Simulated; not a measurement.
# B2Fe, a composed functional: a self-consistent calculation at fixed positions

Program: an electronic-structure code (development build), plane waves with its own PAW datasets. The cell is a known structure type with other elements put in, at an estimated volume. It was generated, and needn't be a real material.

## Input

Lengths are in Å, energies in eV and positions fractional. Keys for the starting density, mixing and convergence are left out.

```yaml
crystal:
  lattice:
    - [2.889469, 0.0, 0.0]
    - [-1.444735, 2.502354, 0.0]
    - [0.0, 0.0, 3.050919]
  atoms:
    - { symbol: B, position: [0.3333, 0.6667, 0.5] }
    - { symbol: B, position: [0.6666, 0.3333, 0.5] }
    - { symbol: Fe, position: [0.0, 0.0, 0.0], spin: 4.0 }
kpoints:
  mp_grid: { grid: [7, 7, 6], shift: [0, 0, 0] }
magnetization:
  spin_polarized: true
scf:
  occupations: { method: fermi_dirac }
hamiltonian:
  pseudopotentials: { kind: paw }
  xc:
    exchange: hjs_pbesol
    correlation: pbesol
    exx: { coeff: 0.301, omega: 0.253 }
basis:
  ecutwfc: 420
```

## Result

- Free energy: -4766.1527 eV per cell, -1588.7176 eV per atom (its zero depends on the PAW datasets)
- Energy extrapolated to zero smearing: -4766.1449 eV per cell
- Valence electrons: 22
- k-points at the start of the run: 64
- Spin: collinear
- Total spin moment of the cell: about 3.5 μB

Electrons near each atom are the smooth valence density's integral over a sphere (radii in Å: B 1.15, Fe 1.40). The spheres may overlap, only waves up to 11 Å⁻¹ are summed, and the values aren't ionic charges. The spin moments are the program's own, from other spheres that don't overlap.

| Atom | Electrons | Spin moment, μB |
|---|---|---|
| B 1 | 3.76 | 0.09 |
| B 2 | 3.76 | 0.09 |
| Fe 3 | 16.19 | 3.31 |

Long-wave Fourier components of the smooth valence density, as its integral over the cell times exp(-iG·r), in electrons:

| h k l | d, Å | Re | Im |
|---|---|---|---|
| 0 0 1 | 3.051 | 8.45 | 0.00 |
| 0 1 0 | 2.502 | 9.04 | 0.00 |
| 1 0 0 | 2.502 | 9.04 | 0.00 |
| 1 -1 0 | 2.502 | 9.04 | 0.00 |
| 0 1 1 | 1.935 | 8.60 | 0.00 |
| 0 1 -1 | 1.935 | 8.60 | 0.00 |
| 1 0 1 | 1.935 | 8.61 | 0.00 |
| 1 0 -1 | 1.935 | 8.61 | 0.00 |
| 1 -1 1 | 1.935 | 8.61 | 0.00 |
| 1 -1 -1 | 1.935 | 8.61 | 0.00 |
| 0 0 2 | 1.526 | 6.45 | 0.00 |
| 1 1 0 | 1.445 | 5.55 | 0.00 |
| 1 -2 0 | 1.445 | 5.55 | 0.00 |
| 2 -1 0 | 1.445 | 5.55 | 0.00 |

This state isn't known to be the ground state.
